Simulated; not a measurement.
# Pd10Ca5, PBE: a self-consistent calculation at fixed positions

Program: an electronic-structure code (development build), plane waves with its own PAW datasets. The cell is a slab in vacuum. It was generated, and needn't be a real material.

## Input

Lengths are in Å, energies in eV and positions fractional. Keys for the starting density, mixing and convergence are left out.

```yaml
crystal:
  lattice:
    - [4.202725, 0.0, 0.0]
    - [-0.000337, 4.205707, 0.0]
    - [0.0, 0.0, 38.88148252]
  atoms:
    - { symbol: Pd, position: [0.103922, 0.632613, 0.2798451] }
    - { symbol: Pd, position: [0.593659, 0.182106, 0.40733858] }
    - { symbol: Pd, position: [0.077539, 0.635657, 0.53308204] }
    - { symbol: Pd, position: [0.573428, 0.176844, 0.65690664] }
    - { symbol: Pd, position: [0.055278, 0.714432, 0.78022204] }
    - { symbol: Pd, position: [0.647163, 0.150143, 0.28060532] }
    - { symbol: Pd, position: [0.107371, 0.655852, 0.40637468] }
    - { symbol: Pd, position: [0.58912, 0.151812, 0.53036901] }
    - { symbol: Pd, position: [0.069276, 0.697634, 0.65763291] }
    - { symbol: Pd, position: [0.592874, 0.160443, 0.78138694] }
    - { symbol: Ca, position: [0.119217, 0.126115, 0.21861306] }
    - { symbol: Ca, position: [0.636695, 0.621658, 0.34215627] }
    - { symbol: Ca, position: [0.079526, 0.160633, 0.46805248] }
    - { symbol: Ca, position: [0.607891, 0.669881, 0.59431586] }
    - { symbol: Ca, position: [0.078332, 0.189666, 0.72054618] }
kpoints:
  mp_grid: { grid: [4, 4, 1], shift: [0.0, 0.0, 0.0] }
magnetization:
  spin_polarized: false
scf:
  occupations: { method: gaussian, width: 0.012 }
  lower_state_search: "off"
hamiltonian:
  pseudopotentials: { kind: paw }
  xc: pbe
efield:
  axis: 3
  dipole_correction: true
basis:
  ecutwfc: 420
```

## Result

- Free energy: -78812.3424 eV per cell, -5254.1562 eV per atom (its zero depends on the PAW datasets)
- Energy extrapolated to zero smearing: -78812.3405 eV per cell
- Valence electrons: 230
- k-points at the start of the run: 10
- Spin: not polarised

Electrons near each atom are the smooth valence density's integral over a sphere (radii in Å: Pd 1.40, Ca 1.40). The spheres may overlap, only waves up to 11 Å⁻¹ are summed, and the values aren't ionic charges.

| Atom | Electrons |
|---|---|
| Pd 1 | 17.05 |
| Pd 2 | 17.05 |
| Pd 3 | 17.04 |
| Pd 4 | 17.04 |
| Pd 5 | 17.00 |
| Pd 6 | 17.05 |
| Pd 7 | 17.05 |
| Pd 8 | 17.04 |
| Pd 9 | 17.04 |
| Pd 10 | 16.99 |
| Ca 11 | 8.29 |
| Ca 12 | 8.32 |
| Ca 13 | 8.33 |
| Ca 14 | 8.33 |
| Ca 15 | 8.34 |

Long-wave Fourier components of the smooth valence density, as its integral over the cell times exp(-iG·r), in electrons:

| h k l | d, Å | Re | Im |
|---|---|---|---|
| 0 0 1 | 38.882 | -108 | 12.5 |
| 0 0 2 | 19.441 | -42.8 | 9.37 |
| 0 0 3 | 12.960 | 15.0 | -6.13 |
| 0 0 4 | 9.720 | 32.9 | -16.6 |
| 0 0 5 | 7.776 | 9.26 | -9.23 |
| 0 0 6 | 6.480 | -18.4 | 21.9 |
| 0 0 7 | 5.554 | -16.2 | 56.3 |
| 0 0 8 | 4.860 | -0.63 | -114 |
| 0 0 9 | 4.320 | 19.6 | 51.6 |
| 0 1 0 | 4.206 | 4.48 | -6.83 |
| 1 0 0 | 4.203 | 11.6 | 4.38 |
| 0 1 1 | 4.181 | 2.26 | 7.64 |
| 0 1 -1 | 4.181 | 8.27 | -6.81 |
| 1 0 1 | 4.178 | -0.54 | -3.53 |

This state isn't known to be the ground state.
